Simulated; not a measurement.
# Ge2O4, r2SCAN: a self-consistent calculation at fixed positions

Program: an electronic-structure code (development build), plane waves with its own PAW datasets. The cell is disordered. It was generated, and needn't be a real material.

## Input

Lengths are in Å, energies in eV and positions fractional. Keys for the starting density, mixing and convergence are left out.

```yaml
crystal:
  lattice:
    - [4.200379, -0.301587, 0.488514]
    - [-0.050189, 3.784453, 0.465924]
    - [0.997626, -2.288014, 3.36007]
  atoms:
    - { symbol: Ge, position: [0.280384, 0.41479, 0.605982] }
    - { symbol: Ge, position: [0.623236, 0.927186, 0.915354] }
    - { symbol: O, position: [0.773213, 0.499934, 0.037352] }
    - { symbol: O, position: [0.771879, 0.117006, 0.465599] }
    - { symbol: O, position: [0.13541, 0.054307, 0.906156] }
    - { symbol: O, position: [0.960907, 0.504523, 0.347207] }
kpoints:
  mp_grid: { grid: [5, 5, 5], shift: [0.0, 0.5, 0.5] }
magnetization:
  spin_polarized: false
scf:
  occupations: { method: fermi_dirac }
  lower_state_search: "off"
hamiltonian:
  pseudopotentials: { kind: paw }
  xc: r2scan
basis:
  ecutwfc: 500
```

## Result

- Free energy: -10865.7545 eV per cell, -1810.9591 eV per atom (its zero depends on the PAW datasets)
- Energy extrapolated to zero smearing: -10865.7089 eV per cell
- Valence electrons: 52
- k-points at the start of the run: 63
- Spin: not polarised

Electrons near each atom are the smooth valence density's integral over a sphere (radii in Å: Ge 1.40, O 0.95). The spheres may overlap, only waves up to 11 Å⁻¹ are summed, and the values aren't ionic charges.

| Atom | Electrons |
|---|---|
| Ge 1 | 13.03 |
| Ge 2 | 13.18 |
| O 3 | 5.62 |
| O 4 | 5.55 |
| O 5 | 5.65 |
| O 6 | 5.53 |

Long-wave Fourier components of the smooth valence density, as the integral over the cell of the density times exp(-iG·r), in electrons:

| h k l | d, Å | Re | Im |
|---|---|---|---|
| 1 0 0 | 3.917 | -0.42 | 4.20 |
| 0 0 1 | 3.467 | 1.96 | 8.22 |
| 0 1 0 | 3.388 | -0.92 | -5.23 |
| 1 0 1 | 3.282 | 2.70 | 3.21 |
| 0 1 -1 | 3.281 | 11.7 | 3.84 |
| 1 -1 1 | 2.890 | -9.18 | 1.72 |
| 1 1 0 | 2.721 | -11.5 | 5.26 |
| 1 -1 0 | 2.429 | -0.03 | 10.7 |
| 1 1 -1 | 2.256 | 0.34 | -9.17 |
| 1 0 -1 | 2.215 | -9.18 | 13.6 |
| 2 0 1 | 2.072 | 9.07 | -17.4 |
| 1 -1 2 | 2.057 | -1.01 | -3.86 |
| 1 1 1 | 2.040 | -8.70 | -12.9 |
| 0 1 1 | 2.009 | 10.5 | 10.4 |

This state isn't known to be the ground state.
